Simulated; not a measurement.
# Er7Te2Ni2, PBE: a self-consistent calculation at fixed positions

Program: an electronic-structure code (development build), plane waves with its own PAW datasets. The cell is disordered. It was generated, and needn't be a real material.

## Input

Lengths are in Å, energies in eV and positions fractional. Keys for the starting density, mixing and convergence are left out.

```yaml
crystal:
  lattice:
    - [7.132495, 0.625411, -0.066817]
    - [0.416143, 6.239905, 0.970836]
    - [0.582144, 0.69974, 6.719063]
  atoms:
    - { symbol: Er, position: [0.775121, 0.521667, 0.74907] }
    - { symbol: Er, position: [0.058827, 0.503647, 0.245064] }
    - { symbol: Er, position: [0.896833, 0.019705, 0.018792] }
    - { symbol: Er, position: [0.420314, 0.726502, 0.004247] }
    - { symbol: Er, position: [0.20201, 0.276982, 0.701922] }
    - { symbol: Er, position: [0.540056, 0.283344, 0.350465] }
    - { symbol: Er, position: [0.216897, 0.980938, 0.338337] }
    - { symbol: Te, position: [0.675921, 0.720928, 0.323107] }
    - { symbol: Te, position: [0.105034, 0.742803, 0.75251] }
    - { symbol: Ni, position: [0.662059, 0.981618, 0.716137] }
    - { symbol: Ni, position: [0.515659, 0.225832, 0.950115] }
kpoints:
  mp_grid: { grid: [3, 3, 3], shift: [0.5, 0.5, 0.5] }
magnetization:
  spin_polarized: false
scf:
  occupations: { method: fermi_dirac }
  lower_state_search: "off"
hamiltonian:
  pseudopotentials: { kind: paw }
  xc: pbe
basis:
  ecutwfc: 420
```

## Result

- Free energy: -110244.7326 eV per cell, -10022.2484 eV per atom (its zero depends on the PAW datasets)
- Energy extrapolated to zero smearing: -110242.8480 eV per cell
- Valence electrons: 222
- k-points at the start of the run: 14
- Spin: not polarised

Electrons near each atom are the smooth valence density's integral over a sphere (radii in Å: Er 1.40, Te 1.40, Ni 1.38). The spheres may overlap, only waves up to 11 Å⁻¹ are summed, and the values aren't ionic charges.

| Atom | Electrons |
|---|---|
| Er 1 | 20.11 |
| Er 2 | 20.07 |
| Er 3 | 20.13 |
| Er 4 | 20.13 |
| Er 5 | 20.08 |
| Er 6 | 20.05 |
| Er 7 | 20.07 |
| Te 8 | 14.31 |
| Te 9 | 14.31 |
| Ni 10 | 17.40 |
| Ni 11 | 17.43 |

Long-wave Fourier components of the smooth valence density, as its integral over the cell times exp(-iG·r), in electrons:

| h k l | d, Å | Re | Im |
|---|---|---|---|
| 1 0 0 | 7.071 | -10.1 | 1.44 |
| 0 0 1 | 6.541 | 18.5 | 6.48 |
| 0 1 0 | 6.058 | 5.72 | -3.27 |
| 0 1 1 | 5.131 | 13.0 | 10.6 |
| 1 1 0 | 4.936 | -13.1 | 12.2 |
| 1 0 1 | 4.922 | -19.4 | 10.2 |
| 1 0 -1 | 4.689 | 9.32 | 4.48 |
| 1 1 1 | 4.487 | 20.5 | -1.85 |
| 1 -1 0 | 4.325 | -0.60 | -16.7 |
| 0 1 -1 | 3.976 | 3.64 | 7.74 |
| 1 -1 -1 | 3.884 | 1.80 | 22.6 |
| 1 1 -1 | 3.554 | 33.5 | 22.5 |
| 2 0 0 | 3.535 | -0.25 | -35.1 |
| 1 -1 1 | 3.383 | -13.9 | 26.6 |

This state isn't known to be the ground state.
